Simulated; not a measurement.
# Ir8Bi8, PBE: a self-consistent calculation at fixed positions

Program: an electronic-structure code (development build), plane waves with its own PAW datasets. The cell is a known structure type with other elements put in, then strained and with its atoms displaced. It was generated, and needn't be a real material.

## Input

Lengths are in Å, energies in eV and positions fractional. Keys for the starting density, mixing and convergence are left out.

```yaml
crystal:
  lattice:
    - [4.149167, 3.432054, -0.136829]
    - [4.252691, -3.557194, 0.104847]
    - [0.039162, 0.357733, -10.96119]
  atoms:
    - { symbol: Ir, position: [0.096072, 0.92919, 0.735665] }
    - { symbol: Ir, position: [0.911003, 0.133252, 0.223342] }
    - { symbol: Ir, position: [0.647668, 0.360684, 0.725806] }
    - { symbol: Ir, position: [0.393557, 0.643012, 0.207266] }
    - { symbol: Ir, position: [0.415705, 0.162287, 0.54809] }
    - { symbol: Ir, position: [0.585382, 0.850742, 0.064309] }
    - { symbol: Ir, position: [0.87758, 0.581346, 0.558179] }
    - { symbol: Ir, position: [0.180355, 0.410048, 0.044207] }
    - { symbol: Bi, position: [0.119929, 0.895617, 0.007458] }
    - { symbol: Bi, position: [0.872281, 0.08082, 0.514357] }
    - { symbol: Bi, position: [0.642953, 0.319043, 0.006102] }
    - { symbol: Bi, position: [0.369057, 0.651091, 0.494671] }
    - { symbol: Bi, position: [0.382788, 0.161308, 0.275476] }
    - { symbol: Bi, position: [0.621597, 0.855829, 0.766797] }
    - { symbol: Bi, position: [0.831624, 0.604099, 0.307329] }
    - { symbol: Bi, position: [0.16016, 0.382705, 0.795193] }
kpoints:
  mp_grid: { grid: [4, 4, 2], shift: [0.5, 0.5, 0.5] }
magnetization:
  spin_polarized: false
scf:
  occupations: { method: cold, width: 0.1081 }
  lower_state_search: "off"
hamiltonian:
  pseudopotentials: { kind: paw }
  xc: pbe
basis:
  ecutwfc: 420
```

## Result

- Free energy: -194645.4509 eV per cell, -12165.3407 eV per atom (its zero depends on the PAW datasets)
- Energy extrapolated to zero smearing: -194645.4521 eV per cell
- Valence electrons: 256
- k-points at the start of the run: 16
- Spin: not polarised

Electrons near each atom are the smooth valence density's integral over a sphere (radii in Å: Ir 1.40, Bi 1.40). The spheres may overlap, only waves up to 11 Å⁻¹ are summed, and the values aren't ionic charges.

| Atom | Electrons |
|---|---|
| Ir 1 | 16.02 |
| Ir 2 | 16.01 |
| Ir 3 | 16.11 |
| Ir 4 | 16.33 |
| Ir 5 | 16.12 |
| Ir 6 | 16.27 |
| Ir 7 | 16.08 |
| Ir 8 | 16.20 |
| Bi 9 | 13.04 |
| Bi 10 | 13.11 |
| Bi 11 | 13.06 |
| Bi 12 | 12.92 |
| Bi 13 | 12.96 |
| Bi 14 | 12.97 |
| Bi 15 | 12.96 |
| Bi 16 | 12.98 |

Long-wave Fourier components of the smooth valence density, as its integral over the cell times exp(-iG·r), in electrons:

| h k l | d, Å | Re | Im |
|---|---|---|---|
| 0 0 1 | 10.942 | 1.24 | 0.41 |
| 0 0 2 | 5.471 | -3.64 | -37.2 |
| 0 1 0 | 5.447 | -0.89 | -6.79 |
| 1 0 0 | 5.288 | -7.89 | 0.67 |
| 0 1 -1 | 4.970 | -2.71 | -1.97 |
| 1 0 1 | 4.871 | -6.56 | -6.02 |
| 0 1 1 | 4.788 | 5.93 | 3.94 |
| 1 0 -1 | 4.659 | 1.42 | -19.0 |
| 1 1 0 | 4.199 | 4.83 | -1.26 |
| 0 1 -2 | 3.954 | -4.40 | 6.41 |
| 1 1 1 | 3.932 | -2.04 | -0.83 |
| 1 0 2 | 3.915 | -0.63 | 2.26 |
| 1 1 -1 | 3.909 | 11.0 | 0.02 |
| 0 1 2 | 3.773 | -2.58 | -0.18 |

This state isn't known to be the ground state.
